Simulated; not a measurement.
# Cu5Zr, HSE06: a self-consistent calculation at fixed positions

Program: an electronic-structure code (development build), plane waves with its own PAW datasets. The cell is strained, with displaced atoms. It was generated, and needn't be a real material.

## Input

Lengths are in Å, energies in eV and positions fractional. Keys for the starting density, mixing and convergence are left out.

```yaml
crystal:
  lattice:
    - [-0.036514, 3.400755, 3.349949]
    - [3.374309, -0.003423, 3.316859]
    - [3.368827, 3.362182, 0.002059]
  atoms:
    - { symbol: Cu, position: [0.247752, 0.263996, 0.247314] }
    - { symbol: Cu, position: [0.632579, 0.616261, 0.618946] }
    - { symbol: Cu, position: [0.119764, 0.628214, 0.622949] }
    - { symbol: Cu, position: [0.613263, 0.638355, 0.116835] }
    - { symbol: Cu, position: [0.614557, 0.121716, 0.631292] }
    - { symbol: Zr, position: [0.994715, 0.998927, 0.999472] }
kpoints:
  mp_grid: { grid: [3, 3, 3], shift: [0, 0, 0] }
magnetization:
  spin_polarized: false
scf:
  occupations: { method: fermi_dirac }
hamiltonian:
  pseudopotentials: { kind: paw }
  xc: hse06
basis:
  ecutwfc: 420
```

## Result

The hybrid ran on the mesh above. Its free energy and density were then corrected to a 5×5×5 mesh, by adding the change that a PBE run showed between the two meshes.

- Free energy: -37307.2397 eV per cell, -6217.8733 eV per atom (its zero depends on the PAW datasets)
- Valence electrons: 107
- k-points at the start of the run: 14
- Spin: not polarised

Electrons near each atom are the smooth valence density's integral over a sphere (radii in Å: Cu 1.40, Zr 1.40). The spheres may overlap, only waves up to 11 Å⁻¹ are summed, and the values aren't ionic charges.

| Atom | Electrons |
|---|---|
| Cu 1 | 18.62 |
| Cu 2 | 18.98 |
| Cu 3 | 19.00 |
| Cu 4 | 19.01 |
| Cu 5 | 18.98 |
| Zr 6 | 9.99 |

Long-wave Fourier components of the smooth valence density, as its integral over the cell times exp(-iG·r), in electrons:

| h k l | d, Å | Re | Im |
|---|---|---|---|
| 1 0 0 | 3.931 | -15.6 | 6.20 |
| 0 1 0 | 3.879 | -15.8 | 7.52 |
| 1 1 1 | 3.875 | -13.5 | -7.11 |
| 0 0 1 | 3.872 | -14.5 | 7.13 |
| 0 1 1 | 3.389 | -6.59 | 1.22 |
| 1 0 1 | 3.383 | -11.1 | -0.36 |
| 1 1 0 | 3.332 | -10.3 | 1.34 |
| 1 -1 0 | 2.409 | 17.0 | 0.88 |
| 1 0 -1 | 2.387 | 17.0 | -0.21 |
| 2 1 1 | 2.386 | 17.0 | 1.97 |
| 1 1 2 | 2.380 | 17.2 | -2.00 |
| 1 2 1 | 2.365 | 17.0 | -4.28 |
| 0 1 -1 | 2.362 | 17.1 | -0.58 |
| 1 -1 -1 | 2.054 | 15.7 | 31.2 |

This state isn't known to be the ground state.
